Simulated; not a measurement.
# HoTl3, PBEsol: a self-consistent calculation at fixed positions

Program: an electronic-structure code (development build), plane waves with its own PAW datasets. The cell is strained, with displaced atoms. It was generated, and needn't be a real material.

## Input

Lengths are in Å, energies in eV and positions fractional. Keys for the starting density, mixing and convergence are left out.

```yaml
crystal:
  lattice:
    - [4.47696, 0.033559, 0.057853]
    - [0.033559, 4.745997, -0.015343]
    - [0.057853, -0.015343, 4.61054]
  atoms:
    - { symbol: Ho, position: [0.04625, 0.056142, 0.977301] }
    - { symbol: Tl, position: [0.984679, 0.522132, 0.471448] }
    - { symbol: Tl, position: [0.528092, 0.025443, 0.43784] }
    - { symbol: Tl, position: [0.483636, 0.519188, 0.00696] }
kpoints:
  mp_grid: { grid: [4, 4, 4], shift: [0.5, 0.5, 0.5] }
magnetization:
  spin_polarized: false
scf:
  occupations: { method: fermi_dirac }
  lower_state_search: "off"
hamiltonian:
  pseudopotentials: { kind: paw }
  xc: pbesol
basis:
  ecutwfc: 420
```

## Result

- Free energy: -45093.7672 eV per cell, -11273.4418 eV per atom (its zero depends on the PAW datasets)
- Energy extrapolated to zero smearing: -45093.4301 eV per cell
- Valence electrons: 60
- k-points at the start of the run: 32
- Spin: not polarised

Electrons near each atom are the smooth valence density's integral over a sphere (radii in Å: Ho 1.40, Tl 1.40). The spheres may overlap, only waves up to 11 Å⁻¹ are summed, and the values aren't ionic charges.

| Atom | Electrons |
|---|---|
| Ho 1 | 19.02 |
| Tl 2 | 11.38 |
| Tl 3 | 11.41 |
| Tl 4 | 11.41 |

Long-wave Fourier components of the smooth valence density, as its integral over the cell times exp(-iG·r), in electrons:

| h k l | d, Å | Re | Im |
|---|---|---|---|
| 0 1 0 | 4.745 | 6.31 | -4.97 |
| 0 0 1 | 4.609 | 7.98 | -3.43 |
| 1 0 0 | 4.476 | 6.68 | -3.22 |
| 0 1 -1 | 3.318 | 5.83 | -4.67 |
| 0 1 1 | 3.295 | 6.76 | -3.24 |
| 1 1 0 | 3.280 | 4.31 | -5.95 |
| 1 0 1 | 3.253 | 6.72 | -3.04 |
| 1 -1 0 | 3.232 | 6.74 | 0.93 |
| 1 0 -1 | 3.171 | 4.37 | -10.3 |
| 1 1 1 | 2.690 | 29.0 | -5.22 |
| 1 -1 1 | 2.676 | 29.2 | 8.23 |
| 1 1 -1 | 2.655 | 24.9 | -13.9 |
| 1 -1 -1 | 2.618 | 29.0 | -1.42 |
| 0 2 0 | 2.373 | 23.2 | -11.5 |

This state isn't known to be the ground state.
